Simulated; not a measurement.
# B8Be4Ge4, r2SCAN: a self-consistent calculation at fixed positions

Program: an electronic-structure code (development build), plane waves with its own PAW datasets. The cell is a known structure type with other elements put in, at an estimated volume. It was generated, and needn't be a real material.

## Input

Lengths are in Å, energies in eV and positions fractional. Keys for the starting density, mixing and convergence are left out.

```yaml
crystal:
  lattice:
    - [4.92944, 0.0, 0.0]
    - [0.0, 5.692082, 0.0]
    - [0.0, 0.0, 4.629336]
  atoms:
    - { symbol: B, position: [0.083, 0.125, 0.376] }
    - { symbol: B, position: [0.917, 0.875, 0.876] }
    - { symbol: B, position: [0.417, 0.625, 0.876] }
    - { symbol: B, position: [0.583, 0.375, 0.376] }
    - { symbol: Be, position: [0.083, 0.625, 0.0] }
    - { symbol: Be, position: [0.917, 0.375, 0.5] }
    - { symbol: Be, position: [0.417, 0.125, 0.5] }
    - { symbol: Be, position: [0.583, 0.875, 0.0] }
    - { symbol: B, position: [0.083, 0.625, 0.376] }
    - { symbol: B, position: [0.917, 0.375, 0.876] }
    - { symbol: B, position: [0.417, 0.125, 0.876] }
    - { symbol: B, position: [0.583, 0.875, 0.376] }
    - { symbol: Ge, position: [0.083, 0.125, 0.0] }
    - { symbol: Ge, position: [0.917, 0.875, 0.5] }
    - { symbol: Ge, position: [0.417, 0.625, 0.5] }
    - { symbol: Ge, position: [0.583, 0.375, 0.0] }
kpoints:
  mp_grid: { grid: [4, 3, 4], shift: [0.5, 0.0, 0.5] }
magnetization:
  spin_polarized: false
scf:
  occupations: { method: cold, width: 0.0677 }
  lower_state_search: "off"
hamiltonian:
  pseudopotentials: { kind: paw }
  xc: r2scan
basis:
  ecutwfc: 500
```

## Result

- Free energy: -18798.0016 eV per cell, -1174.8751 eV per atom (its zero depends on the PAW datasets)
- Energy extrapolated to zero smearing: -18798.0021 eV per cell
- Valence electrons: 88
- k-points at the start of the run: 8
- Spin: not polarised

Electrons near each atom are the smooth valence density's integral over a sphere (radii in Å: B 1.15, Be 1.31, Ge 1.40). The spheres may overlap, only waves up to 11 Å⁻¹ are summed, and the values aren't ionic charges.

| Atom | Electrons |
|---|---|
| B 1 | 3.79 |
| B 2 | 3.79 |
| B 3 | 3.79 |
| B 4 | 3.79 |
| Be 5 | 3.18 |
| Be 6 | 3.18 |
| Be 7 | 3.18 |
| Be 8 | 3.18 |
| B 9 | 3.75 |
| B 10 | 3.75 |
| B 11 | 3.75 |
| B 12 | 3.75 |
| Ge 13 | 14.95 |
| Ge 14 | 14.95 |
| Ge 15 | 14.95 |
| Ge 16 | 14.95 |

Long-wave Fourier components of the smooth valence density, as its integral over the cell times exp(-iG·r), in electrons:

| h k l | d, Å | Re | Im |
|---|---|---|---|
| 1 1 0 | 3.726 | 24.1 | 0.00 |
| 1 -1 0 | 3.726 | 24.1 | 0.00 |
| 0 1 1 | 3.591 | 0.00 | -27.5 |
| 0 1 -1 | 3.591 | 0.00 | -27.5 |
| 1 1 1 | 2.903 | -0.01 | -12.6 |
| 1 1 -1 | 2.903 | 0.01 | -12.6 |
| 1 -1 1 | 2.903 | -0.01 | -12.6 |
| 1 -1 -1 | 2.903 | 0.01 | -12.6 |
| 0 2 0 | 2.846 | -0.03 | 0.00 |
| 1 2 0 | 2.465 | -22.0 | 0.00 |
| 1 -2 0 | 2.465 | 22.0 | 0.00 |
| 2 0 0 | 2.465 | 22.3 | 0.00 |
| 0 0 2 | 2.315 | 34.0 | 7.37 |
| 2 1 0 | 2.262 | -19.2 | 0.00 |

This state isn't known to be the ground state.
